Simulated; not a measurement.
# BSm, PBE: a self-consistent calculation at fixed positions

Program: an electronic-structure code (development build), plane waves with its own PAW datasets. The cell is a known structure type with other elements put in, then strained and with its atoms displaced. It was generated, and needn't be a real material.

## Input

Lengths are in Å, energies in eV and positions fractional. Keys for the starting density, mixing and convergence are left out.

```yaml
crystal:
  lattice:
    - [0.078886, 2.702992, 2.642963]
    - [2.791917, 0.017419, 2.70443]
    - [2.759958, 2.7325, 0.049378]
  atoms:
    - { symbol: B, position: [0.499015, 0.504709, 0.488745] }
    - { symbol: Sm, position: [0.001099, 0.964129, 0.042366] }
kpoints:
  mp_grid: { grid: [6, 6, 6], shift: [0.0, 0.0, 0.0] }
magnetization:
  spin_polarized: false
scf:
  occupations: { method: fermi_dirac }
  lower_state_search: "off"
hamiltonian:
  pseudopotentials: { kind: paw }
  xc: pbe
basis:
  ecutwfc: 420
```

## Result

- Free energy: -8395.2168 eV per cell, -4197.6084 eV per atom (its zero depends on the PAW datasets)
- Energy extrapolated to zero smearing: -8394.8776 eV per cell
- Valence electrons: 19
- k-points at the start of the run: 112
- Spin: not polarised

Electrons near each atom are the smooth valence density's integral over a sphere (radii in Å: B 1.15, Sm 1.40). The spheres may overlap, only waves up to 11 Å⁻¹ are summed, and the values aren't ionic charges.

| Atom | Electrons |
|---|---|
| B 1 | 2.53 |
| Sm 2 | 13.74 |

Long-wave Fourier components of the smooth valence density, as its integral over the cell times exp(-iG·r), in electrons:

| h k l | d, Å | Re | Im |
|---|---|---|---|
| 1 1 1 | 3.170 | 7.56 | -0.52 |
| 0 1 0 | 3.144 | 7.28 | 2.10 |
| 0 0 1 | 3.093 | 7.10 | -2.49 |
| 1 0 0 | 3.049 | 7.34 | -0.07 |
| 0 1 1 | 2.734 | 8.97 | -0.26 |
| 1 0 1 | 2.709 | 8.59 | -1.95 |
| 1 1 0 | 2.647 | 8.45 | 1.57 |
| 1 2 1 | 1.942 | 5.05 | 0.85 |
| 1 1 2 | 1.941 | 4.89 | -1.44 |
| 1 -1 0 | 1.908 | 4.83 | -1.05 |
| 0 1 -1 | 1.898 | 4.34 | 2.14 |
| 2 1 1 | 1.889 | 4.84 | -0.23 |
| 1 0 -1 | 1.864 | 4.56 | 1.11 |
| 1 2 2 | 1.669 | 3.35 | -0.32 |

This state isn't known to be the ground state.
